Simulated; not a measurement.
# Co2VGa, r2SCANh: a self-consistent calculation at fixed positions

Program: an electronic-structure code (development build), plane waves with its own PAW datasets. The cell is strained, with displaced atoms. It was generated, and needn't be a real material.

## Input

Lengths are in Å, energies in eV and positions fractional. Keys for the starting density, mixing and convergence are left out.

```yaml
crystal:
  lattice:
    - [0.012939, 2.749707, 2.816735]
    - [2.91661, 0.003041, 2.826634]
    - [2.860958, 2.703954, 0.058692]
  atoms:
    - { symbol: Co, position: [0.268044, 0.239587, 0.242059] }
    - { symbol: Co, position: [0.756682, 0.759216, 0.717942] }
    - { symbol: V, position: [0.501603, 0.516976, 0.510939] }
    - { symbol: Ga, position: [0.994153, 0.990969, 0.005906] }
kpoints:
  mp_grid: { grid: [3, 3, 3], shift: [0, 0, 0] }
magnetization:
  spin_polarized: false
scf:
  occupations: { method: fermi_dirac }
hamiltonian:
  pseudopotentials: { kind: paw }
  xc: r2scanh
basis:
  ecutwfc: 500
```

## Result

The hybrid ran on the mesh above. Its free energy and density were then corrected to a 6×6×6 mesh, by adding the change that an r2SCAN run showed between the two meshes.

- Free energy: -16966.4973 eV per cell, -4241.6243 eV per atom (its zero depends on the PAW datasets)
- Valence electrons: 60
- k-points at the start of the run: 14
- Spin: not polarised

Electrons near each atom are the smooth valence density's integral over a sphere (radii in Å: Co 1.39, V 1.40, Ga 1.40). The spheres may overlap, only waves up to 11 Å⁻¹ are summed, and the values aren't ionic charges.

| Atom | Electrons |
|---|---|
| Co 1 | 17.30 |
| Co 2 | 17.32 |
| V 3 | 12.68 |
| Ga 4 | 12.78 |

Long-wave Fourier components of the smooth valence density, as the integral over the cell of the density times exp(-iG·r), in electrons:

| h k l | d, Å | Re | Im |
|---|---|---|---|
| 1 1 1 | 3.259 | 2.18 | 2.25 |
| 0 1 0 | 3.252 | 2.40 | 1.49 |
| 1 0 0 | 3.241 | -0.23 | 0.51 |
| 0 0 1 | 3.169 | -1.22 | 0.00 |
| 0 1 1 | 2.881 | -7.74 | -4.48 |
| 1 1 0 | 2.791 | -7.82 | 1.72 |
| 1 0 1 | 2.725 | -7.61 | -1.78 |
| 1 2 1 | 2.030 | 31.8 | 0.23 |
| 1 -1 0 | 1.995 | 31.4 | -1.15 |
| 1 0 -1 | 1.981 | 30.9 | -3.00 |
| 2 1 1 | 1.968 | 31.1 | -0.92 |
| 1 1 2 | 1.964 | 30.5 | 2.06 |
| 0 1 -1 | 1.933 | 30.4 | -1.82 |
| 0 2 1 | 1.740 | 0.90 | 1.69 |

This state isn't known to be the ground state. Spin polarisation was switched off, and a magnetic state may lie much lower.
